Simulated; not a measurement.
# Fe2O6La2, r2SCAN: a self-consistent calculation at fixed positions

Program: an electronic-structure code (development build), plane waves with its own PAW datasets. The cell is strained, with displaced atoms. It was generated, and needn't be a real material.

## Input

Lengths are in Å, energies in eV and positions fractional. Keys for the starting density, mixing and convergence are left out.

```yaml
crystal:
  lattice:
    - [3.953944, 0.093712, -3.862548]
    - [0.117187, 3.976606, 0.023476]
    - [4.00453, 0.140663, 3.913134]
  atoms:
    - { symbol: Fe, position: [0.018253, 0.52171, 0.509453] }
    - { symbol: Fe, position: [0.496346, 0.49864, 0.997637] }
    - { symbol: O, position: [0.282479, 0.501569, 0.249481] }
    - { symbol: O, position: [0.706752, 0.50484, 0.764016] }
    - { symbol: O, position: [0.257472, 0.44932, 0.769913] }
    - { symbol: O, position: [0.760734, 0.489713, 0.24224] }
    - { symbol: O, position: [0.010622, 0.009689, 0.501152] }
    - { symbol: O, position: [0.511714, 0.000879, 0.999753] }
    - { symbol: La, position: [0.014497, 0.975702, 0.99628] }
    - { symbol: La, position: [0.46792, 0.007145, 0.491949] }
kpoints:
  mp_grid: { grid: [3, 5, 3], shift: [0.0, 0.0, 0.5] }
magnetization:
  spin_polarized: false
scf:
  occupations: { method: methfessel_paxton, width: 0.116 }
  lower_state_search: "off"
hamiltonian:
  pseudopotentials: { kind: paw }
  xc: r2scan
basis:
  ecutwfc: 500
```

## Result

- Free energy: -24919.7553 eV per cell, -2491.9755 eV per atom (its zero depends on the PAW datasets)
- Energy extrapolated to zero smearing: -24919.7502 eV per cell
- Valence electrons: 90
- k-points at the start of the run: 23
- Spin: not polarised

Electrons near each atom are the smooth valence density's integral over a sphere (radii in Å: Fe 1.40, O 0.95, La 1.40). The spheres may overlap, only waves up to 11 Å⁻¹ are summed, and the values aren't ionic charges.

| Atom | Electrons |
|---|---|
| Fe 1 | 15.99 |
| Fe 2 | 17.24 |
| O 3 | 5.75 |
| O 4 | 5.71 |
| O 5 | 5.74 |
| O 6 | 5.64 |
| O 7 | 5.70 |
| O 8 | 5.68 |
| La 9 | 8.02 |
| La 10 | 8.07 |

Long-wave Fourier components of the smooth valence density, as the integral over the cell of the density times exp(-iG·r), in electrons:

| h k l | d, Å | Re | Im |
|---|---|---|---|
| 0 0 1 | 5.592 | 1.48 | 0.79 |
| 1 0 0 | 5.524 | -2.48 | -4.20 |
| 1 0 1 | 3.974 | -24.2 | 2.68 |
| 0 1 0 | 3.971 | -24.0 | 0.17 |
| 1 0 -1 | 3.887 | -24.9 | 2.47 |
| 0 1 1 | 3.316 | -0.39 | -1.37 |
| 1 1 0 | 3.276 | 1.16 | 2.49 |
| 1 -1 0 | 3.175 | 3.29 | -2.07 |
| 0 1 -1 | 3.165 | -2.27 | -0.11 |
| 1 1 1 | 2.895 | 20.0 | -1.97 |
| 0 0 2 | 2.796 | 20.2 | 0.88 |
| 1 -1 -1 | 2.794 | 20.1 | -1.67 |
| 1 1 -1 | 2.762 | 19.6 | 0.44 |
| 2 0 0 | 2.762 | 20.1 | -1.99 |

This state isn't known to be the ground state. Spin polarisation was switched off, and a magnetic state may lie much lower.
